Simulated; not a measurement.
# KAlS2O8, a composed functional: a self-consistent calculation at fixed positions

Program: an electronic-structure code (development build), plane waves with its own PAW datasets. The cell is strained, with displaced atoms. It was generated, and needn't be a real material.

## Input

Lengths are in Å, energies in eV and positions fractional. Keys for the starting density, mixing and convergence are left out.

```yaml
crystal:
  lattice:
    - [4.550111, 0.025043, 0.010221]
    - [-2.253367, 4.022558, -0.017831]
    - [0.017289, -0.024844, 7.840409]
  atoms:
    - { symbol: K, position: [0.997824, 0.994525, 0.001469] }
    - { symbol: Al, position: [0.003183, 0.004211, 0.495653] }
    - { symbol: S, position: [0.338828, 0.671007, 0.225008] }
    - { symbol: S, position: [0.667373, 0.335627, 0.7754] }
    - { symbol: O, position: [0.335649, 0.674857, 0.0173] }
    - { symbol: O, position: [0.669866, 0.339557, 0.981304] }
    - { symbol: O, position: [0.319979, 0.339344, 0.317315] }
    - { symbol: O, position: [0.654121, 0.986724, 0.320364] }
    - { symbol: O, position: [0.019813, 0.671036, 0.314202] }
    - { symbol: O, position: [0.353359, 0.328609, 0.680505] }
    - { symbol: O, position: [0.980715, 0.646496, 0.685454] }
    - { symbol: O, position: [0.677557, 0.017863, 0.685478] }
kpoints:
  mp_grid: { grid: [5, 5, 3], shift: [0.5, 0.0, 0.5] }
magnetization:
  spin_polarized: false
scf:
  occupations: { method: fermi_dirac }
  lower_state_search: "off"
hamiltonian:
  pseudopotentials: { kind: paw }
  xc:
    exchange: { pbe: { weight: 1.0, kappa: 0.942, mu: 0.2739 } }
    correlation: lyp
basis:
  ecutwfc: 420
```

## Result

- Free energy: -8508.8072 eV per cell, -709.0673 eV per atom (its zero depends on the PAW datasets)
- Energy extrapolated to zero smearing: -8508.8072 eV per cell
- Valence electrons: 72
- k-points at the start of the run: 38
- Spin: not polarised

Electrons near each atom are the smooth valence density's integral over a sphere (radii in Å: K 1.40, Al 1.40, S 1.32, O 0.95). The spheres may overlap, only waves up to 11 Å⁻¹ are summed, and the values aren't ionic charges.

| Atom | Electrons |
|---|---|
| K 1 | 7.95 |
| Al 2 | 1.99 |
| S 3 | 7.51 |
| S 4 | 7.75 |
| O 5 | 5.68 |
| O 6 | 5.71 |
| O 7 | 5.74 |
| O 8 | 5.74 |
| O 9 | 5.78 |
| O 10 | 5.79 |
| O 11 | 5.76 |
| O 12 | 5.75 |

Long-wave Fourier components of the smooth valence density, as the integral over the cell of the density times exp(-iG·r), in electrons:

| h k l | d, Å | Re | Im |
|---|---|---|---|
| 0 0 1 | 7.840 | 4.85 | 0.00 |
| 0 1 0 | 4.035 | -1.67 | 0.05 |
| 1 0 0 | 3.982 | -1.58 | 0.33 |
| 1 -1 0 | 3.945 | -2.01 | -0.27 |
| 0 0 2 | 3.920 | -9.73 | 0.15 |
| 0 1 -1 | 3.597 | -7.12 | 1.27 |
| 0 1 1 | 3.578 | 7.34 | 0.29 |
| 1 0 1 | 3.551 | -7.47 | -0.04 |
| 1 0 -1 | 3.549 | 8.02 | 0.45 |
| 1 -1 1 | 3.534 | 7.24 | -0.42 |
| 1 -1 -1 | 3.514 | -7.19 | -0.43 |
| 0 1 -2 | 2.821 | 1.34 | 0.03 |
| 0 1 2 | 2.803 | 4.68 | 0.53 |
| 1 0 2 | 2.795 | 0.84 | 0.03 |

This state isn't known to be the ground state.
